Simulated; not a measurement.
# IrCs2P6, a composed functional: a self-consistent calculation at fixed positions

Program: an electronic-structure code (development build), plane waves with its own PAW datasets. The cell is a known structure type with other elements put in, at an estimated volume. It was generated, and needn't be a real material.

## Input

Lengths are in Å, energies in eV and positions fractional. Keys for the starting density, mixing and convergence are left out.

```yaml
crystal:
  lattice:
    - [6.718635, 0.0, 0.0]
    - [-3.359318, 5.818512, 0.0]
    - [0.0, 0.0, 5.390752]
  atoms:
    - { symbol: Ir, position: [0.0, 0.0, 0.5] }
    - { symbol: Cs, position: [0.6667, 0.3333, 0.19957] }
    - { symbol: Cs, position: [0.3333, 0.6667, 0.80043] }
    - { symbol: P, position: [0.1497, 0.2995, 0.2862] }
    - { symbol: P, position: [0.7005, 0.8502, 0.2862] }
    - { symbol: P, position: [0.1498, 0.8503, 0.2862] }
    - { symbol: P, position: [0.2995, 0.1497, 0.7138] }
    - { symbol: P, position: [0.8502, 0.7005, 0.7138] }
    - { symbol: P, position: [0.8503, 0.1498, 0.7138] }
kpoints:
  mp_grid: { grid: [3, 3, 4], shift: [0.0, 0.0, 0.0] }
magnetization:
  spin_polarized: false
scf:
  occupations: { method: tetrahedron }
  lower_state_search: "off"
hamiltonian:
  pseudopotentials: { kind: paw }
  xc: { exchange: r2scan, correlation: pbesol }
basis:
  ecutwfc: 500
```

## Result

- Free energy: -27914.1112 eV per cell, -3101.5679 eV per atom (its zero depends on the PAW datasets)
- Valence electrons: 65
- k-points at the start of the run: 14
- Spin: not polarised

Electrons near each atom are the smooth valence density's integral over a sphere (radii in Å: Ir 1.40, Cs 1.40, P 1.39). The spheres may overlap, only waves up to 11 Å⁻¹ are summed, and the values aren't ionic charges.

| Atom | Electrons |
|---|---|
| Ir 1 | 17.88 |
| Cs 2 | 6.75 |
| Cs 3 | 6.75 |
| P 4 | 4.69 |
| P 5 | 4.69 |
| P 6 | 4.69 |
| P 7 | 4.69 |
| P 8 | 4.69 |
| P 9 | 4.69 |

Long-wave Fourier components of the smooth valence density, as its integral over the cell times exp(-iG·r), in electrons:

| h k l | d, Å | Re | Im |
|---|---|---|---|
| 0 1 0 | 5.819 | 14.6 | 0.00 |
| 1 0 0 | 5.819 | 14.6 | 0.00 |
| 1 -1 0 | 5.819 | 14.6 | 0.00 |
| 0 0 1 | 5.391 | -15.1 | 0.00 |
| 0 1 1 | 3.954 | -18.7 | 0.00 |
| 0 1 -1 | 3.954 | -10.8 | 0.00 |
| 1 0 1 | 3.954 | -10.8 | 0.00 |
| 1 0 -1 | 3.954 | -18.7 | 0.00 |
| 1 -1 1 | 3.954 | -18.7 | 0.00 |
| 1 -1 -1 | 3.954 | -10.8 | 0.00 |
| 1 1 0 | 3.359 | 14.5 | -0.01 |
| 1 -2 0 | 3.359 | 14.5 | -0.01 |
| 2 -1 0 | 3.359 | 14.5 | 0.01 |
| 0 2 0 | 2.909 | 2.44 | 0.00 |

This state isn't known to be the ground state.
